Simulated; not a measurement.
# Cu2Ca2O6, a composed functional: a self-consistent calculation at fixed positions

Program: an electronic-structure code (development build), plane waves with its own PAW datasets. The cell is a known structure type with other elements put in, at an estimated volume. It was generated, and needn't be a real material.

## Input

Lengths are in Å, energies in eV and positions fractional. Keys for the starting density, mixing and convergence are left out.

```yaml
crystal:
  lattice:
    - [2.32483132, -1.66318704, -4.20468634]
    - [0.0, 2.85849206, -4.20468634]
    - [3.23481533, 1.66318704, 4.20468634]
  atoms:
    - { symbol: Cu, position: [0.1553, 0.1553, 0.4659] }
    - { symbol: Cu, position: [0.8447, 0.8447, 0.5341] }
    - { symbol: Ca, position: [0.367, 0.367, 0.101] }
    - { symbol: Ca, position: [0.633, 0.633, 0.899] }
    - { symbol: O, position: [0.553, 0.96, 0.713] }
    - { symbol: O, position: [0.2, 0.553, 0.713] }
    - { symbol: O, position: [0.96, 0.2, 0.713] }
    - { symbol: O, position: [0.447, 0.04, 0.287] }
    - { symbol: O, position: [0.8, 0.447, 0.287] }
    - { symbol: O, position: [0.04, 0.8, 0.287] }
kpoints:
  mp_grid: { grid: [4, 4, 4], shift: [0.0, 0.0, 0.0] }
magnetization:
  spin_polarized: false
scf:
  occupations: { method: fermi_dirac }
  lower_state_search: "off"
hamiltonian:
  pseudopotentials: { kind: paw }
  xc: { exchange: r2scan, correlation: pbe }
basis:
  ecutwfc: 500
```

## Result

- Free energy: -20314.3339 eV per cell, -2031.4334 eV per atom (its zero depends on the PAW datasets)
- Energy extrapolated to zero smearing: -20314.2121 eV per cell
- Valence electrons: 94
- k-points at the start of the run: 14
- Spin: not polarised

Electrons near each atom are the smooth valence density's integral over a sphere (radii in Å: Cu 1.40, Ca 1.40, O 0.95). The spheres may overlap, only waves up to 11 Å⁻¹ are summed, and the values aren't ionic charges.

| Atom | Electrons |
|---|---|
| Cu 1 | 20.06 |
| Cu 2 | 20.06 |
| Ca 3 | 8.93 |
| Ca 4 | 8.93 |
| O 5 | 5.72 |
| O 6 | 5.72 |
| O 7 | 5.72 |
| O 8 | 5.72 |
| O 9 | 5.72 |
| O 10 | 5.72 |

Long-wave Fourier components of the smooth valence density, as its integral over the cell times exp(-iG·r), in electrons:

| h k l | d, Å | Re | Im |
|---|---|---|---|
| 0 0 1 | 4.721 | -27.7 | 0.00 |
| 0 1 0 | 4.205 | 12.0 | 0.00 |
| 1 0 0 | 4.205 | 12.0 | 0.00 |
| 1 1 -1 | 4.205 | 12.0 | 0.00 |
| 0 1 -1 | 3.739 | -17.3 | 0.00 |
| 1 1 0 | 3.739 | -17.3 | 0.00 |
| 1 0 -1 | 3.739 | -17.3 | 0.00 |
| 1 0 1 | 2.760 | -27.8 | 0.00 |
| 0 1 1 | 2.760 | -27.8 | 0.00 |
| 1 1 -2 | 2.760 | -27.8 | 0.00 |
| 1 -1 0 | 2.542 | 25.1 | 0.00 |
| 1 2 -1 | 2.542 | 25.1 | 0.00 |
| 2 1 -1 | 2.542 | 25.1 | 0.00 |
| 0 1 -2 | 2.382 | 7.85 | 0.00 |

This state isn't known to be the ground state.
